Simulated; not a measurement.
# Se2F2S2, PBE: a self-consistent calculation at fixed positions

Program: an electronic-structure code (development build), plane waves with its own PAW datasets. The cell is a known structure type with other elements put in, at an estimated volume. It was generated, and needn't be a real material.

## Input

Lengths are in Å, energies in eV and positions fractional. Keys for the starting density, mixing and convergence are left out.

```yaml
crystal:
  lattice:
    - [3.852598, 0.0, 0.0]
    - [0.0, 3.852598, 0.0]
    - [0.0, 0.0, 6.773385]
  atoms:
    - { symbol: Se, position: [0.25, 0.25, 0.2303] }
    - { symbol: Se, position: [0.75, 0.75, 0.7697] }
    - { symbol: F, position: [0.75, 0.25, 0.0] }
    - { symbol: F, position: [0.25, 0.75, 0.0] }
    - { symbol: S, position: [0.25, 0.25, 0.6478] }
    - { symbol: S, position: [0.75, 0.75, 0.3522] }
kpoints:
  mp_grid: { grid: [5, 5, 3], shift: [0.0, 0.0, 0.0] }
magnetization:
  spin_polarized: false
scf:
  occupations: { method: gaussian, width: 0.0743 }
  lower_state_search: "off"
hamiltonian:
  pseudopotentials: { kind: paw }
  xc: pbe
basis:
  ecutwfc: 420
```

## Result

- Free energy: -14353.4731 eV per cell, -2392.2455 eV per atom (its zero depends on the PAW datasets)
- Energy extrapolated to zero smearing: -14353.4678 eV per cell
- Valence electrons: 58
- k-points at the start of the run: 12
- Spin: not polarised

Electrons near each atom are the smooth valence density's integral over a sphere (radii in Å: Se 1.40, F 0.96, S 1.32). The spheres may overlap, only waves up to 11 Å⁻¹ are summed, and the values aren't ionic charges.

| Atom | Electrons |
|---|---|
| Se 1 | 14.40 |
| Se 2 | 14.40 |
| F 3 | 6.59 |
| F 4 | 6.59 |
| S 5 | 4.92 |
| S 6 | 4.92 |

Long-wave Fourier components of the smooth valence density, as its integral over the cell times exp(-iG·r), in electrons:

| h k l | d, Å | Re | Im |
|---|---|---|---|
| 0 0 1 | 6.773 | 10.9 | 0.00 |
| 0 0 2 | 3.387 | -12.5 | 0.00 |
| 0 1 1 | 3.349 | -17.8 | 0.00 |
| 0 1 -1 | 3.349 | 17.8 | 0.00 |
| 1 0 1 | 3.349 | -17.8 | 0.00 |
| 1 0 -1 | 3.349 | 17.8 | 0.00 |
| 1 1 0 | 2.724 | -13.8 | 0.00 |
| 1 -1 0 | 2.724 | 13.8 | 0.00 |
| 0 1 2 | 2.544 | -8.00 | 0.00 |
| 0 1 -2 | 2.544 | 8.00 | 0.00 |
| 1 0 2 | 2.544 | -8.00 | 0.00 |
| 1 0 -2 | 2.544 | 8.00 | 0.00 |
| 1 1 1 | 2.527 | 9.63 | 0.00 |
| 1 1 -1 | 2.527 | 9.63 | 0.00 |

This state isn't known to be the ground state.
